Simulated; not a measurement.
# Ga2P4Na2K4, a composed functional: a self-consistent calculation at fixed positions

Program: an electronic-structure code (development build), plane waves with its own PAW datasets. The cell is a crystal's, with a point defect. It was generated, and needn't be a real material.

## Input

Lengths are in Å, energies in eV and positions fractional. Keys for the starting density, mixing and convergence are left out.

```yaml
crystal:
  lattice:
    - [-0.039905, 0.035302, 6.571559]
    - [6.804688, 0.081132, -0.041227]
    - [3.511183, 7.339287, -3.266436]
  atoms:
    - { symbol: Ga, position: [0.74468, 0.503435, 0.998374] }
    - { symbol: Ga, position: [0.255044, 0.487737, 0.008303] }
    - { symbol: P, position: [0.252502, 0.99898, 0.000551] }
    - { symbol: Na, position: [0.750301, 0.001124, 0.00118] }
    - { symbol: P, position: [0.590794, 0.607921, 0.189496] }
    - { symbol: Na, position: [0.401212, 0.388384, 0.808732] }
    - { symbol: P, position: [0.906843, 0.788171, 0.819842] }
    - { symbol: P, position: [0.09304, 0.219752, 0.178543] }
    - { symbol: K, position: [0.813568, 0.419068, 0.651208] }
    - { symbol: K, position: [0.171329, 0.583609, 0.352678] }
    - { symbol: K, position: [0.681602, 0.059717, 0.358823] }
    - { symbol: K, position: [0.323939, 0.943181, 0.64673] }
kpoints:
  mp_grid: { grid: [3, 3, 3], shift: [0.0, 0.5, 0.5] }
magnetization:
  spin_polarized: false
scf:
  occupations: { method: fermi_dirac, width: 0.0122 }
  lower_state_search: "off"
hamiltonian:
  pseudopotentials: { kind: paw }
  xc: { exchange: b88, correlation: lyp }
basis:
  ecutwfc: 420
```

## Result

- Free energy: -19778.6977 eV per cell, -1648.2248 eV per atom (its zero depends on the PAW datasets)
- Energy extrapolated to zero smearing: -19778.6961 eV per cell
- Valence electrons: 100
- k-points at the start of the run: 14
- Spin: not polarised

Electrons near each atom are the smooth valence density's integral over a sphere (radii in Å: Ga 1.40, P 1.39, Na 1.40, K 1.40). The spheres may overlap, only waves up to 11 Å⁻¹ are summed, and the values aren't ionic charges.

| Atom | Electrons |
|---|---|
| Ga 1 | 12.07 |
| Ga 2 | 12.07 |
| P 3 | 4.06 |
| Na 4 | 8.28 |
| P 5 | 4.33 |
| Na 6 | 8.53 |
| P 7 | 4.33 |
| P 8 | 4.40 |
| K 9 | 7.85 |
| K 10 | 7.85 |
| K 11 | 7.84 |
| K 12 | 7.85 |

Long-wave Fourier components of the smooth valence density, as its integral over the cell times exp(-iG·r), in electrons:

| h k l | d, Å | Re | Im |
|---|---|---|---|
| 0 0 1 | 7.314 | 26.2 | 3.48 |
| 0 1 1 | 6.226 | -13.2 | -3.89 |
| 0 1 0 | 6.112 | -17.9 | -3.49 |
| 1 0 0 | 6.019 | -4.12 | 2.06 |
| 1 0 -1 | 5.969 | -2.87 | 6.56 |
| 1 -1 -1 | 4.756 | 1.02 | 0.15 |
| 1 1 0 | 4.697 | 0.01 | 8.48 |
| 0 1 2 | 4.009 | -6.33 | -0.09 |
| 1 -1 -2 | 4.003 | 6.44 | 2.60 |
| 1 1 1 | 3.997 | 6.05 | 6.78 |
| 1 -1 0 | 3.971 | -2.86 | 3.69 |
| 1 0 1 | 3.937 | 0.05 | -0.66 |
| 0 1 -1 | 3.919 | -16.0 | 0.96 |
| 1 1 -1 | 3.909 | -6.22 | 4.68 |

This state isn't known to be the ground state.
